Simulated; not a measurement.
# Pr2O2I2, PBE: a self-consistent calculation at fixed positions

Program: an electronic-structure code (development build), plane waves with its own PAW datasets. The cell is strained, with displaced atoms. It was generated, and needn't be a real material.

## Input

Lengths are in Å, energies in eV and positions fractional. Keys for the starting density, mixing and convergence are left out.

```yaml
crystal:
  lattice:
    - [4.132142, 0.119795, -0.055805]
    - [0.119795, 4.09427, -0.054225]
    - [-0.12513, -0.121589, 9.017865]
  atoms:
    - { symbol: Pr, position: [0.993431, 0.518709, 0.140457] }
    - { symbol: Pr, position: [0.536159, 0.951574, 0.855229] }
    - { symbol: O, position: [0.039942, 0.959693, 0.991983] }
    - { symbol: O, position: [0.55483, 0.478699, 0.000655] }
    - { symbol: I, position: [0.979075, 0.513925, 0.685801] }
    - { symbol: I, position: [0.451387, 0.923266, 0.359982] }
kpoints:
  mp_grid: { grid: [4, 5, 2], shift: [0.0, 0.0, 0.5] }
magnetization:
  spin_polarized: false
scf:
  occupations: { method: fermi_dirac }
  lower_state_search: "off"
hamiltonian:
  pseudopotentials: { kind: paw }
  xc: pbe
basis:
  ecutwfc: 420
```

## Result

- Free energy: -30038.6649 eV per cell, -5006.4442 eV per atom (its zero depends on the PAW datasets)
- Energy extrapolated to zero smearing: -30038.1779 eV per cell
- Valence electrons: 72
- k-points at the start of the run: 20
- Spin: not polarised

Electrons near each atom are the smooth valence density's integral over a sphere (radii in Å: Pr 1.40, O 0.95, I 1.40). The spheres may overlap, only waves up to 11 Å⁻¹ are summed, and the values aren't ionic charges.

| Atom | Electrons |
|---|---|
| Pr 1 | 10.45 |
| Pr 2 | 10.45 |
| O 3 | 5.64 |
| O 4 | 5.66 |
| I 5 | 15.20 |
| I 6 | 15.13 |

Long-wave Fourier components of the smooth valence density, as its integral over the cell times exp(-iG·r), in electrons:

| h k l | d, Å | Re | Im |
|---|---|---|---|
| 0 0 1 | 9.013 | 9.80 | 2.84 |
| 0 0 2 | 4.507 | -4.55 | 3.91 |
| 1 0 0 | 4.126 | 0.83 | 0.45 |
| 0 1 0 | 4.088 | -1.83 | 10.9 |
| 1 0 -1 | 3.789 | 8.36 | -5.47 |
| 0 1 -1 | 3.759 | -4.73 | 6.40 |
| 1 0 1 | 3.715 | -2.24 | 12.1 |
| 0 1 1 | 3.688 | -0.32 | -9.27 |
| 1 0 -2 | 3.084 | -7.98 | 27.6 |
| 0 1 -2 | 3.067 | 10.2 | -29.6 |
| 0 0 3 | 3.004 | 17.2 | -8.27 |
| 1 0 2 | 3.004 | -1.68 | -27.4 |
| 1 1 0 | 2.991 | -19.4 | -8.54 |
| 0 1 2 | 2.990 | -0.16 | 25.6 |

This state isn't known to be the ground state.
